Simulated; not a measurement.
# SrVO3, a composed functional: a self-consistent calculation at fixed positions

Program: an electronic-structure code (development build), plane waves with its own PAW datasets. The cell is strained, with displaced atoms. It was generated, and needn't be a real material.

## Input

Lengths are in Å, energies in eV and positions fractional. Keys for the starting density, mixing and convergence are left out.

```yaml
crystal:
  lattice:
    - [3.939175, -0.051847, -0.071157]
    - [-0.051847, 3.808242, 0.185199]
    - [-0.071157, 0.185199, 3.936793]
  atoms:
    - { symbol: Sr, position: [0.454242, 0.506866, 0.478199] }
    - { symbol: V, position: [0.029764, 0.06077, 0.985156] }
    - { symbol: O, position: [0.523626, 0.991916, 0.984829] }
    - { symbol: O, position: [0.949178, 0.501134, 0.952441] }
    - { symbol: O, position: [0.052837, 0.016335, 0.535719] }
kpoints:
  mp_grid: { grid: [3, 3, 3], shift: [0, 0, 0] }
magnetization:
  spin_polarized: false
scf:
  occupations: { method: methfessel_paxton, width: 0.0219 }
hamiltonian:
  pseudopotentials: { kind: paw }
  xc:
    exchange: pbe
    correlation: pbe
    exx: { coeff: 0.41, omega: 0.198 }
basis:
  ecutwfc: 420
```

## Result

The hybrid ran on the mesh above. Its free energy and density were then corrected to a 5×5×5 mesh, by adding the change that a PBE run showed between the two meshes.

- Free energy: -8164.8682 eV per cell, -1632.9736 eV per atom (its zero depends on the PAW datasets)
- Valence electrons: 41
- k-points at the start of the run: 14
- Spin: not polarised

Electrons near each atom are the smooth valence density's integral over a sphere (radii in Å: Sr 1.40, V 1.40, O 0.95). The spheres may overlap, only waves up to 11 Å⁻¹ are summed, and the values aren't ionic charges.

| Atom | Electrons |
|---|---|
| Sr 1 | 8.09 |
| V 2 | 13.54 |
| O 3 | 5.76 |
| O 4 | 5.82 |
| O 5 | 5.81 |

Long-wave Fourier components of the smooth valence density, as its integral over the cell times exp(-iG·r), in electrons:

| h k l | d, Å | Re | Im |
|---|---|---|---|
| 1 0 0 | 3.936 | 8.16 | -2.81 |
| 0 0 1 | 3.921 | 8.48 | 3.26 |
| 0 1 0 | 3.795 | 7.96 | -3.52 |
| 0 1 1 | 2.866 | 7.84 | -1.05 |
| 1 0 -1 | 2.827 | 7.41 | 0.10 |
| 1 -1 0 | 2.766 | 7.43 | 1.42 |
| 1 0 1 | 2.732 | 6.85 | 5.98 |
| 1 1 0 | 2.699 | 5.76 | -5.77 |
| 0 1 -1 | 2.606 | 6.34 | -3.52 |
| 1 -1 -1 | 2.366 | -7.67 | 1.08 |
| 1 1 1 | 2.271 | -6.51 | -3.93 |
| 1 1 -1 | 2.179 | -8.09 | -2.82 |
| 1 -1 1 | 2.167 | -5.74 | 0.41 |
| 2 0 0 | 1.968 | 14.6 | -1.74 |

This state isn't known to be the ground state.
